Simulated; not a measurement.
# Bi2Mg2Mo, PBE: a self-consistent calculation at fixed positions

Program: an electronic-structure code (development build), plane waves with its own PAW datasets. The cell is a known structure type with other elements put in, at an estimated volume. It was generated, and needn't be a real material.

## Input

Lengths are in Å, energies in eV and positions fractional. Keys for the starting density, mixing and convergence are left out.

```yaml
crystal:
  lattice:
    - [2.29273591, 3.97113171, 0.0]
    - [-2.29273591, 3.97113171, 0.0]
    - [0.0, 0.0, 7.75567413]
  atoms:
    - { symbol: Bi, position: [0.3333, 0.3334, 0.2641] }
    - { symbol: Bi, position: [0.6667, 0.6666, 0.7359] }
    - { symbol: Mg, position: [0.3333, 0.3334, 0.6274] }
    - { symbol: Mg, position: [0.6667, 0.6666, 0.3726] }
    - { symbol: Mo, position: [0.0, 0.0, 0.0] }
kpoints:
  mp_grid: { grid: [5, 5, 3], shift: [0.0, 0.0, 0.5] }
magnetization:
  spin_polarized: false
scf:
  occupations: { method: fermi_dirac }
  lower_state_search: "off"
hamiltonian:
  pseudopotentials: { kind: paw }
  xc: pbe
basis:
  ecutwfc: 420
```

## Result

- Free energy: -33592.5276 eV per cell, -6718.5055 eV per atom (its zero depends on the PAW datasets)
- Energy extrapolated to zero smearing: -33592.3921 eV per cell
- Valence electrons: 64
- k-points at the start of the run: 24
- Spin: not polarised

Electrons near each atom are the smooth valence density's integral over a sphere (radii in Å: Bi 1.40, Mg 1.40, Mo 1.40). The spheres may overlap, only waves up to 11 Å⁻¹ are summed, and the values aren't ionic charges.

| Atom | Electrons |
|---|---|
| Bi 1 | 13.02 |
| Bi 2 | 13.02 |
| Mg 3 | 9.01 |
| Mg 4 | 9.01 |
| Mo 5 | 12.07 |

Long-wave Fourier components of the smooth valence density, as its integral over the cell times exp(-iG·r), in electrons:

| h k l | d, Å | Re | Im |
|---|---|---|---|
| 0 0 1 | 7.756 | -2.62 | 0.00 |
| 0 1 0 | 3.971 | -8.39 | 0.00 |
| 1 0 0 | 3.971 | -8.37 | 0.00 |
| 1 1 0 | 3.971 | -8.37 | 0.00 |
| 0 0 2 | 3.878 | -10.6 | 0.00 |
| 0 1 1 | 3.535 | 8.36 | 0.00 |
| 0 1 -1 | 3.535 | 21.6 | 0.00 |
| 1 0 1 | 3.535 | 8.35 | 0.00 |
| 1 0 -1 | 3.535 | 21.6 | 0.00 |
| 1 1 1 | 3.535 | 21.6 | 0.00 |
| 1 1 -1 | 3.535 | 8.35 | 0.00 |
| 0 1 2 | 2.774 | 4.76 | 0.00 |
| 0 1 -2 | 2.774 | 23.7 | 0.00 |
| 1 0 2 | 2.774 | 4.75 | 0.00 |

This state isn't known to be the ground state.
